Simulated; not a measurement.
# S4O12, PBE: a self-consistent calculation at fixed positions

Program: an electronic-structure code (development build), plane waves with its own PAW datasets. The cell is strained, with displaced atoms. It was generated, and needn't be a real material.

## Input

Lengths are in Å, energies in eV and positions fractional. Keys for the starting density, mixing and convergence are left out.

```yaml
crystal:
  lattice:
    - [6.182819, -0.001346, -0.016121]
    - [-0.000882, 4.102677, -0.01644]
    - [3.010558, -0.036124, 8.769688]
  atoms:
    - { symbol: S, position: [0.892487, 0.037214, 0.29725] }
    - { symbol: S, position: [0.62717, 0.530482, 0.202501] }
    - { symbol: S, position: [0.122068, 0.991515, 0.700138] }
    - { symbol: S, position: [0.378836, 0.484077, 0.78601] }
    - { symbol: O, position: [0.83501, 0.267103, 0.157583] }
    - { symbol: O, position: [0.683024, 0.78163, 0.321074] }
    - { symbol: O, position: [0.168175, 0.732707, 0.838875] }
    - { symbol: O, position: [0.339044, 0.246026, 0.654633] }
    - { symbol: O, position: [0.849829, 0.178028, 0.431653] }
    - { symbol: O, position: [0.661358, 0.689579, 0.074013] }
    - { symbol: O, position: [0.151925, 0.825932, 0.565121] }
    - { symbol: O, position: [0.327576, 0.290687, 0.941753] }
    - { symbol: O, position: [0.072506, 0.860082, 0.205441] }
    - { symbol: O, position: [0.414059, 0.344602, 0.295577] }
    - { symbol: O, position: [0.943701, 0.145942, 0.792531] }
    - { symbol: O, position: [0.577433, 0.648927, 0.70228] }
kpoints:
  mp_grid: { grid: [3, 5, 2], shift: [0.5, 0.0, 0.0] }
magnetization:
  spin_polarized: false
scf:
  occupations: { method: cold, width: 0.1492 }
  lower_state_search: "off"
hamiltonian:
  pseudopotentials: { kind: paw }
  xc: pbe
basis:
  ecutwfc: 420
```

## Result

- Free energy: -10400.9955 eV per cell, -650.0622 eV per atom (its zero depends on the PAW datasets)
- Energy extrapolated to zero smearing: -10400.9955 eV per cell
- Valence electrons: 96
- k-points at the start of the run: 16
- Spin: not polarised

Electrons near each atom are the smooth valence density's integral over a sphere (radii in Å: S 1.32, O 0.95). The spheres may overlap, only waves up to 11 Å⁻¹ are summed, and the values aren't ionic charges.

| Atom | Electrons |
|---|---|
| S 1 | 10.13 |
| S 2 | 9.60 |
| S 3 | 9.96 |
| S 4 | 8.90 |
| O 5 | 5.84 |
| O 6 | 5.97 |
| O 7 | 5.83 |
| O 8 | 5.90 |
| O 9 | 6.10 |
| O 10 | 6.11 |
| O 11 | 5.99 |
| O 12 | 5.65 |
| O 13 | 6.02 |
| O 14 | 5.76 |
| O 15 | 6.11 |
| O 16 | 5.96 |

Long-wave Fourier components of the smooth valence density, as its integral over the cell times exp(-iG·r), in electrons:

| h k l | d, Å | Re | Im |
|---|---|---|---|
| 0 0 1 | 8.777 | -0.07 | -1.00 |
| 1 0 0 | 5.853 | 2.03 | -0.93 |
| 1 0 1 | 5.810 | 22.6 | 0.03 |
| 0 0 2 | 4.389 | -25.1 | -2.16 |
| 1 0 -1 | 4.275 | -25.3 | 0.70 |
| 1 0 2 | 4.225 | 1.35 | 0.68 |
| 0 1 0 | 4.103 | 1.87 | -0.86 |
| 0 1 -1 | 3.728 | -8.08 | 1.18 |
| 0 1 1 | 3.705 | -7.79 | -0.23 |
| 1 1 0 | 3.363 | 19.0 | -0.85 |
| 1 -1 1 | 3.356 | 2.39 | -0.38 |
| 1 -1 0 | 3.356 | 22.8 | 0.21 |
| 1 1 1 | 3.346 | -3.51 | -0.49 |
| 2 0 1 | 3.091 | 0.22 | 0.52 |

This state isn't known to be the ground state.
